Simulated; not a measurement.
# Co2GdP2, r2SCAN: a self-consistent calculation at fixed positions

Program: an electronic-structure code (development build), plane waves with its own PAW datasets. The cell is a known structure type with other elements put in, at an estimated volume. It was generated, and needn't be a real material.

## Input

Lengths are in Å, energies in eV and positions fractional. Keys for the starting density, mixing and convergence are left out.

```yaml
crystal:
  lattice:
    - [0.0, 3.877752, 0.0]
    - [3.877752, 0.0, 0.0]
    - [1.938876, 1.938876, -4.652016]
  atoms:
    - { symbol: Co, position: [0.75, 0.25, 0.5] }
    - { symbol: Co, position: [0.25, 0.75, 0.5] }
    - { symbol: Gd, position: [0.0, 0.0, 0.0] }
    - { symbol: P, position: [0.375, 0.375, 0.25] }
    - { symbol: P, position: [0.625, 0.625, 0.75] }
kpoints:
  mp_grid: { grid: [5, 5, 4], shift: [0.0, 0.0, 0.5] }
magnetization:
  spin_polarized: false
scf:
  occupations: { method: fermi_dirac }
  lower_state_search: standard
hamiltonian:
  pseudopotentials: { kind: paw }
  xc: r2scan
basis:
  ecutwfc: 500
```

## Result

- Free energy: -21124.3905 eV per cell, -4224.8781 eV per atom (its zero depends on the PAW datasets)
- Valence electrons: 62
- Spin: not polarised

Electrons near each atom are the smooth valence density's integral over a sphere (radii in Å: Co 1.39, Gd 1.40, P 1.39). The spheres may overlap, only waves up to 11 Å⁻¹ are summed, and the values aren't ionic charges.

| Atom | Electrons |
|---|---|
| Co 1 | 17.28 |
| Co 2 | 17.28 |
| Gd 3 | 16.01 |
| P 4 | 5.12 |
| P 5 | 5.12 |

Long-wave Fourier components of the smooth valence density, as its integral over the cell times exp(-iG·r), in electrons:

| h k l | d, Å | Re | Im |
|---|---|---|---|
| 0 0 1 | 4.652 | -15.8 | 0.00 |
| 0 1 0 | 3.579 | 8.63 | 0.00 |
| 0 1 1 | 3.579 | 8.63 | 0.00 |
| 1 0 0 | 3.579 | 8.63 | 0.00 |
| 1 0 1 | 3.579 | 8.63 | 0.00 |
| 1 1 1 | 2.742 | -11.6 | 0.00 |
| 1 -1 0 | 2.742 | -11.6 | 0.00 |
| 0 1 2 | 2.422 | 9.88 | 0.00 |
| 0 1 -1 | 2.422 | 9.88 | 0.00 |
| 1 0 2 | 2.422 | 9.88 | 0.00 |
| 1 0 -1 | 2.422 | 9.88 | 0.00 |
| 1 1 0 | 2.362 | 30.1 | 0.00 |
| 1 1 2 | 2.362 | 30.1 | 0.00 |
| 1 -1 1 | 2.362 | 30.1 | 0.00 |

This state isn't known to be the ground state.
